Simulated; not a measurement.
# Cu2Rh4S8, a composed functional: a self-consistent calculation at fixed positions

Program: an electronic-structure code (development build), plane waves with its own PAW datasets. The cell is strained, with displaced atoms. It was generated, and needn't be a real material.

## Input

Lengths are in Å, energies in eV and positions fractional. Keys for the starting density, mixing and convergence are left out.

```yaml
crystal:
  lattice:
    - [-0.19062, 4.726072, 4.825166]
    - [5.036851, -0.299603, 4.934149]
    - [4.951008, 4.749212, -0.21376]
  atoms:
    - { symbol: Cu, position: [0.946973, 0.020479, 0.012949] }
    - { symbol: Cu, position: [0.311977, 0.256759, 0.215381] }
    - { symbol: Rh, position: [0.60774, 0.606342, 0.625039] }
    - { symbol: Rh, position: [0.09686, 0.651941, 0.661302] }
    - { symbol: Rh, position: [0.659324, 0.615454, 0.122] }
    - { symbol: Rh, position: [0.621549, 0.171985, 0.63725] }
    - { symbol: S, position: [0.416554, 0.383004, 0.339859] }
    - { symbol: S, position: [0.429553, 0.827463, 0.88399] }
    - { symbol: S, position: [0.350132, 0.40166, 0.887829] }
    - { symbol: S, position: [0.902934, 0.400374, 0.84476] }
    - { symbol: S, position: [0.821774, 0.419116, 0.396162] }
    - { symbol: S, position: [0.844897, 0.888135, 0.874491] }
    - { symbol: S, position: [0.416894, 0.859263, 0.353277] }
    - { symbol: S, position: [0.910745, 0.872851, 0.396289] }
kpoints:
  mp_grid: { grid: [3, 3, 3], shift: [0.0, 0.0, 0.0] }
magnetization:
  spin_polarized: false
scf:
  occupations: { method: methfessel_paxton, width: 0.0523 }
  lower_state_search: "off"
hamiltonian:
  pseudopotentials: { kind: paw }
  xc: { exchange: { rpw86: 0.59, pbe: 0.41 }, correlation: pbesol }
basis:
  ecutwfc: 420
```

## Result

- Free energy: -46349.9334 eV per cell, -3310.7095 eV per atom (its zero depends on the PAW datasets)
- Energy extrapolated to zero smearing: -46349.9338 eV per cell
- Valence electrons: 154
- k-points at the start of the run: 14
- Spin: not polarised

Electrons near each atom are the smooth valence density's integral over a sphere (radii in Å: Cu 1.40, Rh 1.40, S 1.32). The spheres may overlap, only waves up to 11 Å⁻¹ are summed, and the values aren't ionic charges.

| Atom | Electrons |
|---|---|
| Cu 1 | 18.80 |
| Cu 2 | 19.36 |
| Rh 3 | 16.58 |
| Rh 4 | 16.54 |
| Rh 5 | 16.71 |
| Rh 6 | 16.32 |
| S 7 | 5.65 |
| S 8 | 5.33 |
| S 9 | 5.79 |
| S 10 | 5.46 |
| S 11 | 5.84 |
| S 12 | 5.74 |
| S 13 | 5.39 |
| S 14 | 5.35 |

Long-wave Fourier components of the smooth valence density, as its integral over the cell times exp(-iG·r), in electrons:

| h k l | d, Å | Re | Im |
|---|---|---|---|
| 0 1 0 | 5.949 | -11.0 | 1.73 |
| 0 0 1 | 5.812 | 4.12 | 5.47 |
| 1 0 0 | 5.769 | -10.9 | 15.8 |
| 1 1 1 | 5.483 | -10.5 | 6.82 |
| 0 1 1 | 5.082 | -0.04 | -6.55 |
| 1 1 0 | 4.978 | 5.65 | 10.6 |
| 1 0 1 | 4.874 | 1.74 | 7.53 |
| 1 -1 0 | 3.621 | 30.5 | -7.92 |
| 0 1 -1 | 3.604 | 30.7 | 0.08 |
| 1 0 -1 | 3.599 | 28.0 | -6.60 |
| 1 2 1 | 3.515 | 32.2 | -7.57 |
| 1 1 2 | 3.422 | 29.0 | -9.97 |
| 2 1 1 | 3.373 | 25.4 | -15.7 |
| 1 -1 -1 | 3.097 | 32.5 | 42.8 |

This state isn't known to be the ground state.
